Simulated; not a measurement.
# PbF2Br2, PBE: a self-consistent calculation at fixed positions

Program: an electronic-structure code (development build), plane waves with its own PAW datasets. The cell is a crystal's, with a point defect. It was generated, and needn't be a real material.

## Input

Lengths are in Å, energies in eV and positions fractional. Keys for the starting density, mixing and convergence are left out.

```yaml
crystal:
  lattice:
    - [4.227324, 0.041069, 0.045392]
    - [0.041069, 4.44204, -0.039196]
    - [0.082422, -0.071173, 7.594881]
  atoms:
    - { symbol: Pb, position: [0.498447, 0.000764, 0.813137] }
    - { symbol: F, position: [0.995016, 0.994699, 0.990735] }
    - { symbol: F, position: [0.503378, 0.508652, 0.99397] }
    - { symbol: Br, position: [0.983265, 0.488956, 0.652601] }
    - { symbol: Br, position: [0.492442, 0.015028, 0.357176] }
kpoints:
  mp_grid: { grid: [4, 4, 3], shift: [0.5, 0.0, 0.0] }
magnetization:
  spin_polarized: false
scf:
  occupations: { method: methfessel_paxton, width: 0.0258 }
hamiltonian:
  pseudopotentials: { kind: paw }
  xc: pbe
basis:
  ecutwfc: 420
```

## Result

- Free energy: -19087.6603 eV per cell, -3817.5321 eV per atom (its zero depends on the PAW datasets)
- Energy extrapolated to zero smearing: -19087.6602 eV per cell
- Valence electrons: 42
- k-points at the start of the run: 24
- Spin: not polarised

Electrons near each atom are the smooth valence density's integral over a sphere (radii in Å: Pb 1.40, F 0.96, Br 1.40). The spheres may overlap, only waves up to 11 Å⁻¹ are summed, and the values aren't ionic charges.

| Atom | Electrons |
|---|---|
| Pb 1 | 11.63 |
| F 2 | 6.57 |
| F 3 | 6.54 |
| Br 4 | 5.87 |
| Br 5 | 5.69 |

Long-wave Fourier components of the smooth valence density, as its integral over the cell times exp(-iG·r), in electrons:

| h k l | d, Å | Re | Im |
|---|---|---|---|
| 0 0 1 | 7.593 | 11.1 | 12.1 |
| 0 1 0 | 4.441 | 9.77 | -0.24 |
| 1 0 0 | 4.226 | -9.53 | 0.50 |
| 0 1 -1 | 3.865 | 3.28 | -1.28 |
| 0 1 1 | 3.803 | 3.14 | 3.10 |
| 0 0 2 | 3.796 | 3.55 | 7.57 |
| 1 0 1 | 3.727 | -3.54 | -1.84 |
| 1 0 -1 | 3.659 | -2.66 | 2.17 |
| 1 1 0 | 3.091 | -2.31 | -0.48 |
| 1 -1 0 | 3.032 | -2.11 | -0.44 |
| 0 1 -2 | 2.912 | -4.80 | -9.72 |
| 1 1 1 | 2.866 | 11.4 | -6.01 |
| 1 1 -1 | 2.860 | 10.4 | 6.22 |
| 0 1 2 | 2.860 | -4.64 | 10.7 |

This state isn't known to be the ground state.
